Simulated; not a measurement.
# SbF6Na, PBE: a self-consistent calculation at fixed positions

Program: an electronic-structure code (development build), plane waves with its own PAW datasets. The cell matches entry 2310685 of the Crystallography Open Database, at 1.030 times its volume per atom.

## Input

Lengths are in Å, energies in eV and positions fractional. Keys for the starting density, mixing and convergence are left out.

```yaml
crystal:
  lattice:
    - [0.0, 4.132195, 4.132195]
    - [4.132195, 0.0, 4.132195]
    - [4.132195, 4.132195, 0.0]
  atoms:
    - { symbol: Sb, position: [0.0, 0.0, 0.0] }
    - { symbol: F, position: [0.783, 0.217, 0.217] }
    - { symbol: F, position: [0.217, 0.783, 0.217] }
    - { symbol: F, position: [0.217, 0.783, 0.783] }
    - { symbol: F, position: [0.783, 0.217, 0.783] }
    - { symbol: F, position: [0.217, 0.217, 0.783] }
    - { symbol: F, position: [0.783, 0.783, 0.217] }
    - { symbol: Na, position: [0.5, 0.5, 0.5] }
kpoints:
  mp_grid: { grid: [4, 4, 4], shift: [0.0, 0.0, 0.0] }
magnetization:
  spin_polarized: false
scf:
  occupations: { method: fermi_dirac }
  lower_state_search: "off"
hamiltonian:
  pseudopotentials: { kind: paw }
  xc: pbe
basis:
  ecutwfc: 420
```

## Result

- Free energy: -12823.0449 eV per cell, -1602.8806 eV per atom (its zero depends on the PAW datasets)
- Energy extrapolated to zero smearing: -12823.0449 eV per cell
- Valence electrons: 66
- k-points at the start of the run: 8
- Spin: not polarised

Electrons near each atom are the smooth valence density's integral over a sphere (radii in Å: Sb 1.40, F 0.96, Na 1.40). The spheres may overlap, only waves up to 11 Å⁻¹ are summed, and the values aren't ionic charges.

| Atom | Electrons |
|---|---|
| Sb 1 | 15.76 |
| F 2 | 6.83 |
| F 3 | 6.83 |
| F 4 | 6.83 |
| F 5 | 6.83 |
| F 6 | 6.83 |
| F 7 | 6.83 |
| Na 8 | 8.28 |

Long-wave Fourier components of the smooth valence density, as its integral over the cell times exp(-iG·r), in electrons:

| h k l | d, Å | Re | Im |
|---|---|---|---|
| 0 0 1 | 4.771 | 11.6 | 0.00 |
| 0 1 0 | 4.771 | 11.6 | 0.00 |
| 1 0 0 | 4.771 | 11.6 | 0.00 |
| 1 1 1 | 4.771 | 11.6 | 0.00 |
| 0 1 1 | 4.132 | 31.4 | 0.00 |
| 1 0 1 | 4.132 | 31.4 | 0.00 |
| 1 1 0 | 4.132 | 31.4 | 0.00 |
| 0 1 -1 | 2.922 | 6.08 | 0.00 |
| 1 0 -1 | 2.922 | 6.08 | 0.00 |
| 1 1 2 | 2.922 | 6.08 | 0.00 |
| 1 2 1 | 2.922 | 6.08 | 0.00 |
| 1 -1 0 | 2.922 | 6.08 | 0.00 |
| 2 1 1 | 2.922 | 6.08 | 0.00 |
| 0 1 2 | 2.492 | -0.31 | 0.00 |

This state isn't known to be the ground state.
